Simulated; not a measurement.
# Lu7Te2Pd2, a composed functional: a self-consistent calculation at fixed positions

Program: an electronic-structure code (development build), plane waves with its own PAW datasets. The cell matches entry 4344166 of the Crystallography Open Database, at 0.964 times its volume per atom.

## Input

Lengths are in Å, energies in eV and positions fractional. Keys for the starting density, mixing and convergence are left out.

```yaml
crystal:
  lattice:
    - [-1.91824748, 7.50191272, 4.66624897]
    - [1.91824748, -7.50191272, 4.66624897]
    - [1.91824748, 7.50191272, -4.66624897]
  atoms:
    - { symbol: Lu, position: [0.0008, 0.0008, 0.0] }
    - { symbol: Te, position: [0.2673, 0.7673, 0.5] }
    - { symbol: Lu, position: [0.9094, 0.2657, 0.6437] }
    - { symbol: Lu, position: [0.622, 0.2657, 0.3563] }
    - { symbol: Pd, position: [0.696, 0.9325, 0.7635] }
    - { symbol: Pd, position: [0.169, 0.9325, 0.2365] }
    - { symbol: Lu, position: [0.3102, 0.6267, 0.6835] }
    - { symbol: Lu, position: [0.9432, 0.6267, 0.3165] }
    - { symbol: Lu, position: [0.2868, 0.4172, 0.8696] }
    - { symbol: Lu, position: [0.5476, 0.4172, 0.1304] }
    - { symbol: Te, position: [0.6611, 0.6611, 0.0] }
kpoints:
  mp_grid: { grid: [3, 5, 5], shift: [0.0, 0.0, 0.0] }
magnetization:
  spin_polarized: false
scf:
  occupations: { method: fermi_dirac, width: 0.0471 }
  lower_state_search: "off"
hamiltonian:
  pseudopotentials: { kind: paw }
  xc: { exchange: r2scan, correlation: pbe }
basis:
  ecutwfc: 500
```

## Result

- Free energy: -131159.1359 eV per cell, -11923.5578 eV per atom (its zero depends on the PAW datasets)
- Energy extrapolated to zero smearing: -131159.1058 eV per cell
- Valence electrons: 243
- k-points at the start of the run: 38
- Spin: not polarised

Electrons near each atom are the smooth valence density's integral over a sphere (radii in Å: Lu 1.40, Te 1.40, Pd 1.40). The spheres may overlap, only waves up to 11 Å⁻¹ are summed, and the values aren't ionic charges.

| Atom | Electrons |
|---|---|
| Lu 1 | 22.75 |
| Te 2 | 14.36 |
| Lu 3 | 22.85 |
| Lu 4 | 22.85 |
| Pd 5 | 17.51 |
| Pd 6 | 17.51 |
| Lu 7 | 22.90 |
| Lu 8 | 22.91 |
| Lu 9 | 22.91 |
| Lu 10 | 22.91 |
| Te 11 | 14.37 |

Long-wave Fourier components of the smooth valence density, as its integral over the cell times exp(-iG·r), in electrons:

| h k l | d, Å | Re | Im |
|---|---|---|---|
| 0 1 -1 | 7.925 | 5.13 | -1.67 |
| 1 0 0 | 7.925 | 5.13 | -1.67 |
| 1 -1 1 | 7.502 | -26.0 | 0.00 |
| 1 1 -1 | 4.666 | 2.29 | 16.2 |
| 1 -2 2 | 4.408 | 2.61 | -1.77 |
| 2 -1 1 | 4.408 | 2.61 | 1.77 |
| 0 2 -2 | 3.962 | -6.56 | -6.37 |
| 2 0 0 | 3.962 | -6.56 | -6.37 |
| 2 -2 2 | 3.751 | -9.14 | 0.00 |
| 0 0 1 | 3.717 | 8.26 | 0.00 |
| 1 -1 0 | 3.717 | 8.26 | 0.00 |
| 0 1 0 | 3.548 | -24.3 | 1.27 |
| 1 0 -1 | 3.548 | -24.3 | 1.27 |
| 0 1 -2 | 3.208 | 11.0 | 0.63 |

This state isn't known to be the ground state.
